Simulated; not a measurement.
# YN, HSE06: a self-consistent calculation at fixed positions

Program: an electronic-structure code (development build), plane waves with its own PAW datasets. The cell is a known structure type with other elements put in, then strained and with its atoms displaced. It was generated, and needn't be a real material.

## Input

Lengths are in Å, energies in eV and positions fractional. Keys for the starting density, mixing and convergence are left out.

```yaml
crystal:
  lattice:
    - [-0.020077, 2.479412, 2.560712]
    - [2.484501, 0.000607, 2.540028]
    - [2.452629, 2.426855, 0.03248]
  atoms:
    - { symbol: "Y", position: [0.005082, 0.01663, 0.98041] }
    - { symbol: "N", position: [0.476205, 0.523664, 0.49864] }
kpoints:
  mp_grid: { grid: [4, 4, 4], shift: [0, 0, 0] }
magnetization:
  spin_polarized: false
scf:
  occupations: { method: fermi_dirac, width: 0.029 }
hamiltonian:
  pseudopotentials: { kind: paw }
  xc: hse06
basis:
  ecutwfc: 420
```

## Result

The hybrid ran on the mesh above. Its free energy and density were then corrected to a 6×6×6 mesh, by adding the change that a PBE run showed between the two meshes.

- Free energy: -4238.4967 eV per cell, -2119.2484 eV per atom (its zero depends on the PAW datasets)
- Valence electrons: 16
- k-points at the start of the run: 36
- Spin: not polarised

Electrons near each atom are the smooth valence density's integral over a sphere (radii in Å: Y 1.40, N 1.02). The spheres may overlap, only waves up to 11 Å⁻¹ are summed, and the values aren't ionic charges.

| Atom | Electrons |
|---|---|
| Y 1 | 8.92 |
| N 2 | 4.82 |

Long-wave Fourier components of the smooth valence density, as its integral over the cell times exp(-iG·r), in electrons:

| h k l | d, Å | Re | Im |
|---|---|---|---|
| 1 0 0 | 2.909 | 1.65 | -0.68 |
| 0 1 0 | 2.877 | 1.61 | -0.01 |
| 1 1 1 | 2.877 | 1.59 | -0.10 |
| 0 0 1 | 2.827 | 1.52 | 0.58 |
| 1 1 0 | 2.534 | 7.23 | -0.57 |
| 0 1 1 | 2.478 | 7.00 | -0.34 |
| 1 0 1 | 2.452 | 6.86 | 0.83 |
| 2 1 1 | 1.781 | 3.68 | 0.15 |
| 1 2 1 | 1.776 | 3.65 | -0.47 |
| 1 0 -1 | 1.767 | 3.60 | -0.11 |
| 1 -1 0 | 1.762 | 3.52 | 0.60 |
| 0 1 -1 | 1.743 | 3.43 | -0.69 |
| 1 1 2 | 1.725 | 3.38 | 0.24 |
| 2 1 0 | 1.530 | 0.36 | -0.38 |

This state isn't known to be the ground state.
